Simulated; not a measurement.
# YH2Hf2Ir4, PBE: a self-consistent calculation at fixed positions

Program: an electronic-structure code (development build), plane waves with its own PAW datasets. The cell is a stack of two films. It was generated, and needn't be a real material.

## Input

Lengths are in Å, energies in eV and positions fractional. Keys for the starting density, mixing and convergence are left out.

```yaml
crystal:
  lattice:
    - [4.653008, -0.000335, -0.028115]
    - [-2.326214, -3.980231, 0.013398]
    - [-0.054958, 0.00149, 8.98172]
  atoms:
    - { symbol: "Y", position: [0.575861, 0.979368, 0.116981] }
    - { symbol: H, position: [0.919836, 0.675632, 0.169545] }
    - { symbol: H, position: [0.22922, 0.276586, 0.06019] }
    - { symbol: Hf, position: [0.470136, 0.677898, 0.43327] }
    - { symbol: Hf, position: [0.121338, 0.993706, 0.584055] }
    - { symbol: Ir, position: [0.162321, 0.495281, 0.836635] }
    - { symbol: Ir, position: [0.681872, 0.513349, 0.839465] }
    - { symbol: Ir, position: [0.654137, 0.002461, 0.84501] }
    - { symbol: Ir, position: [0.816523, 0.320259, 0.501276] }
kpoints:
  mp_grid: { grid: [5, 5, 2], shift: [0.0, 0.5, 0.5] }
magnetization:
  spin_polarized: false
scf:
  occupations: { method: fermi_dirac }
  lower_state_search: "off"
hamiltonian:
  pseudopotentials: { kind: paw }
  xc: pbe
basis:
  ecutwfc: 420
```

## Result

- Free energy: -83057.7562 eV per cell, -9228.6396 eV per atom (its zero depends on the PAW datasets)
- Energy extrapolated to zero smearing: -83057.6095 eV per cell
- Valence electrons: 133
- k-points at the start of the run: 25
- Spin: not polarised

Electrons near each atom are the smooth valence density's integral over a sphere (radii in Å: Y 1.40, H 0.66, Hf 1.40, Ir 1.40). The spheres may overlap, only waves up to 11 Å⁻¹ are summed, and the values aren't ionic charges.

| Atom | Electrons |
|---|---|
| Y 1 | 8.93 |
| H 2 | 0.55 |
| H 3 | 0.54 |
| Hf 4 | 24.04 |
| Hf 5 | 23.98 |
| Ir 6 | 16.70 |
| Ir 7 | 16.70 |
| Ir 8 | 16.95 |
| Ir 9 | 16.07 |

Long-wave Fourier components of the smooth valence density, as its integral over the cell times exp(-iG·r), in electrons:

| h k l | d, Å | Re | Im |
|---|---|---|---|
| 0 0 1 | 8.981 | -25.3 | 34.9 |
| 0 0 2 | 4.491 | 22.3 | 24.3 |
| 1 0 0 | 4.017 | -11.0 | 7.39 |
| 1 -1 0 | 4.017 | -5.22 | 18.1 |
| 0 1 0 | 3.980 | 0.10 | 9.04 |
| 1 0 -1 | 3.682 | -5.25 | -1.89 |
| 1 -1 -1 | 3.681 | -20.1 | 0.71 |
| 1 -1 1 | 3.653 | -2.94 | 4.96 |
| 1 0 1 | 3.653 | -7.58 | 25.2 |
| 0 1 -1 | 3.639 | -12.4 | -4.65 |
| 0 1 1 | 3.639 | 2.03 | -6.26 |
| 1 0 -2 | 3.010 | 13.4 | 21.7 |
| 1 -1 -2 | 3.009 | 29.4 | 11.2 |
| 0 0 3 | 2.994 | -47.8 | 0.29 |

This state isn't known to be the ground state.
